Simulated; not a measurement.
# Ti2Sb2, r2SCANh: a self-consistent calculation at fixed positions

Program: an electronic-structure code (development build), plane waves with its own PAW datasets. The cell matches entry 1531830 of the Crystallography Open Database, at 1.040 times its volume per atom.

## Input

Lengths are in Å, energies in eV and positions fractional. Keys for the starting density, mixing and convergence are left out.

```yaml
crystal:
  lattice:
    - [2.079002, 3.600936, 0.0]
    - [-2.079002, 3.600936, 0.0]
    - [0.0, 0.0, 6.367372]
  atoms:
    - { symbol: Ti, position: [0.0, 0.0, 0.0], spin: 1.0 }
    - { symbol: Ti, position: [0.0, 0.0, 0.5], spin: 1.0 }
    - { symbol: Sb, position: [0.3333, 0.3334, 0.25] }
    - { symbol: Sb, position: [0.6666, 0.6667, 0.75] }
kpoints:
  mp_grid: { grid: [5, 5, 3], shift: [0, 0, 0] }
magnetization:
  spin_polarized: true
scf:
  occupations: { method: fermi_dirac }
hamiltonian:
  pseudopotentials: { kind: paw }
  xc: r2scanh
basis:
  ecutwfc: 500
```

## Result

- Free energy: -18007.8786 eV per cell, -4501.9697 eV per atom (its zero depends on the PAW datasets)
- Energy extrapolated to zero smearing: -18007.8604 eV per cell
- Valence electrons: 54
- k-points at the start of the run: 18
- Spin: collinear
- Total spin moment of the cell: about 0.0 μB

Electrons near each atom are the smooth valence density's integral over a sphere (radii in Å: Ti 1.40, Sb 1.40). The spheres may overlap, only waves up to 11 Å⁻¹ are summed, and the values aren't ionic charges. The spin moments are the program's own, from other spheres that don't overlap.

| Atom | Electrons | Spin moment, μB |
|---|---|---|
| Ti 1 | 10.65 | -0.68 |
| Ti 2 | 10.65 | 0.68 |
| Sb 3 | 13.28 | 0.00 |
| Sb 4 | 13.28 | 0.00 |

Long-wave Fourier components of the smooth valence density, as its integral over the cell times exp(-iG·r), in electrons:

| h k l | d, Å | Re | Im |
|---|---|---|---|
| 0 1 0 | 3.601 | 6.27 | 0.00 |
| 1 0 0 | 3.601 | 6.27 | 0.00 |
| 1 1 0 | 3.601 | 6.28 | 0.00 |
| 0 0 2 | 3.184 | -3.83 | 0.00 |
| 0 1 1 | 3.134 | -16.0 | 0.01 |
| 0 1 -1 | 3.134 | 16.0 | -0.01 |
| 1 0 1 | 3.134 | -16.0 | -0.01 |
| 1 0 -1 | 3.134 | 16.0 | 0.01 |
| 1 1 1 | 3.134 | 16.0 | 0.00 |
| 1 1 -1 | 3.134 | -16.0 | 0.00 |
| 0 1 2 | 2.385 | 18.7 | 0.00 |
| 0 1 -2 | 2.385 | 18.7 | 0.00 |
| 1 0 2 | 2.385 | 18.7 | 0.00 |
| 1 0 -2 | 2.385 | 18.7 | 0.00 |

This state isn't known to be the ground state.
